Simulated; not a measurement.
# Ru2Ho2K2, r2SCAN: a self-consistent calculation at fixed positions

Program: an electronic-structure code (development build), plane waves with its own PAW datasets. The cell is a known structure type with other elements put in, at an estimated volume. It was generated, and needn't be a real material.

## Input

Lengths are in Å, energies in eV and positions fractional. Keys for the starting density, mixing and convergence are left out.

```yaml
crystal:
  lattice:
    - [4.59143264, 0.0, 0.0]
    - [0.0, 4.59143264, 0.0]
    - [0.0, 0.0, 7.53555756]
  atoms:
    - { symbol: Ru, position: [0.75, 0.25, 0.0] }
    - { symbol: Ru, position: [0.25, 0.75, 0.0] }
    - { symbol: Ho, position: [0.25, 0.25, 0.676] }
    - { symbol: Ho, position: [0.75, 0.75, 0.324] }
    - { symbol: K, position: [0.25, 0.25, 0.173] }
    - { symbol: K, position: [0.75, 0.75, 0.827] }
kpoints:
  mp_grid: { grid: [4, 4, 3], shift: [0.0, 0.0, 0.0] }
magnetization:
  spin_polarized: false
scf:
  occupations: { method: fermi_dirac, width: 0.0492 }
  lower_state_search: standard
hamiltonian:
  pseudopotentials: { kind: paw }
  xc: r2scan
basis:
  ecutwfc: 500
```

## Result

- Free energy: -37513.7029 eV per cell, -6252.2838 eV per atom (its zero depends on the PAW datasets)
- Energy extrapolated to zero smearing: -37513.5086 eV per cell
- Valence electrons: 92
- k-points at the start of the run: 26 (the crystal's symmetry wasn't imposed)
- Spin: not polarised

Electrons near each atom are the smooth valence density's integral over a sphere (radii in Å: Ru 1.40, Ho 1.40, K 1.40). The spheres may overlap, only waves up to 11 Å⁻¹ are summed, and the values aren't ionic charges.

| Atom | Electrons |
|---|---|
| Ru 1 | 15.03 |
| Ru 2 | 15.03 |
| Ho 3 | 18.79 |
| Ho 4 | 18.79 |
| K 5 | 8.26 |
| K 6 | 8.26 |

Long-wave Fourier components of the smooth valence density, as its integral over the cell times exp(-iG·r), in electrons:

| h k l | d, Å | Re | Im |
|---|---|---|---|
| 0 0 1 | 7.536 | 19.9 | 0.00 |
| 0 1 1 | 3.921 | 17.3 | 0.01 |
| 0 1 -1 | 3.921 | -17.3 | 0.01 |
| 1 0 1 | 3.921 | 17.3 | -0.01 |
| 1 0 -1 | 3.921 | -17.3 | -0.01 |
| 0 0 2 | 3.768 | -2.19 | 0.00 |
| 1 1 0 | 3.247 | -18.3 | 0.00 |
| 1 -1 0 | 3.247 | 18.3 | 0.00 |
| 1 1 1 | 2.982 | 26.7 | 0.00 |
| 1 1 -1 | 2.982 | 26.7 | 0.00 |
| 1 -1 1 | 2.982 | -26.7 | 0.00 |
| 1 -1 -1 | 2.982 | -26.7 | 0.00 |
| 0 1 2 | 2.913 | -29.2 | -0.01 |
| 0 1 -2 | 2.913 | 29.2 | -0.01 |

This state isn't known to be the ground state.
